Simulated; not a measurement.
# Rb2Cu2S8, a composed functional: a self-consistent calculation at fixed positions

Program: an electronic-structure code (development build), plane waves with its own PAW datasets. The cell is a known structure type with other elements put in, then strained and with its atoms displaced. It was generated, and needn't be a real material.

## Input

Lengths are in Å, energies in eV and positions fractional. Keys for the starting density, mixing and convergence are left out.

```yaml
crystal:
  lattice:
    - [5.392095, -0.015216, -0.061427]
    - [-2.517708, 6.858914, 0.124905]
    - [-1.188996, -2.85677, 8.539395]
  atoms:
    - { symbol: Rb, position: [0.393492, 0.646567, 0.260134] }
    - { symbol: Rb, position: [0.627711, 0.353323, 0.743965] }
    - { symbol: Cu, position: [0.254951, 0.009895, 0.012617] }
    - { symbol: Cu, position: [0.751017, 0.98733, 0.991094] }
    - { symbol: S, position: [0.017658, 0.085808, 0.818465] }
    - { symbol: S, position: [0.993725, 0.920587, 0.189432] }
    - { symbol: S, position: [0.67347, 0.282948, 0.134437] }
    - { symbol: S, position: [0.326039, 0.718947, 0.867223] }
    - { symbol: S, position: [0.078575, 0.185875, 0.361011] }
    - { symbol: S, position: [0.89945, 0.803263, 0.634067] }
    - { symbol: S, position: [0.753061, 0.242319, 0.350835] }
    - { symbol: S, position: [0.252422, 0.75139, 0.646771] }
kpoints:
  mp_grid: { grid: [4, 3, 2], shift: [0.0, 0.5, 0.0] }
magnetization:
  spin_polarized: false
scf:
  occupations: { method: fermi_dirac }
  lower_state_search: "off"
hamiltonian:
  pseudopotentials: { kind: paw }
  xc: { exchange: rpbe, correlation: lyp }
basis:
  ecutwfc: 420
```

## Result

- Free energy: -27066.6768 eV per cell, -2255.5564 eV per atom (its zero depends on the PAW datasets)
- Energy extrapolated to zero smearing: -27066.6761 eV per cell
- Valence electrons: 104
- k-points at the start of the run: 14
- Spin: not polarised

Electrons near each atom are the smooth valence density's integral over a sphere (radii in Å: Rb 1.40, Cu 1.40, S 1.32). The spheres may overlap, only waves up to 11 Å⁻¹ are summed, and the values aren't ionic charges.

| Atom | Electrons |
|---|---|
| Rb 1 | 7.44 |
| Rb 2 | 7.44 |
| Cu 3 | 18.74 |
| Cu 4 | 18.71 |
| S 5 | 5.43 |
| S 6 | 5.56 |
| S 7 | 5.51 |
| S 8 | 5.49 |
| S 9 | 5.76 |
| S 10 | 5.47 |
| S 11 | 5.73 |
| S 12 | 5.54 |

Long-wave Fourier components of the smooth valence density, as its integral over the cell times exp(-iG·r), in electrons:

| h k l | d, Å | Re | Im |
|---|---|---|---|
| 0 0 1 | 8.565 | 33.7 | -0.71 |
| 0 1 0 | 6.527 | 37.4 | 0.26 |
| 0 1 -1 | 6.177 | 41.5 | 0.74 |
| 1 -1 0 | 4.977 | 0.35 | 0.41 |
| 1 0 0 | 4.904 | 2.34 | 0.84 |
| 1 0 -1 | 4.788 | -3.10 | -0.47 |
| 0 1 1 | 4.564 | 28.2 | -1.01 |
| 1 -1 -1 | 4.331 | -4.93 | 0.25 |
| 0 0 2 | 4.282 | 11.2 | -0.24 |
| 1 -1 1 | 4.276 | 7.29 | -1.12 |
| 0 1 -2 | 4.218 | 26.0 | 0.99 |
| 1 0 1 | 3.869 | -4.60 | -0.20 |
| 1 0 -2 | 3.703 | 2.00 | -0.79 |
| 1 1 -1 | 3.517 | 4.05 | 0.48 |

This state isn't known to be the ground state.
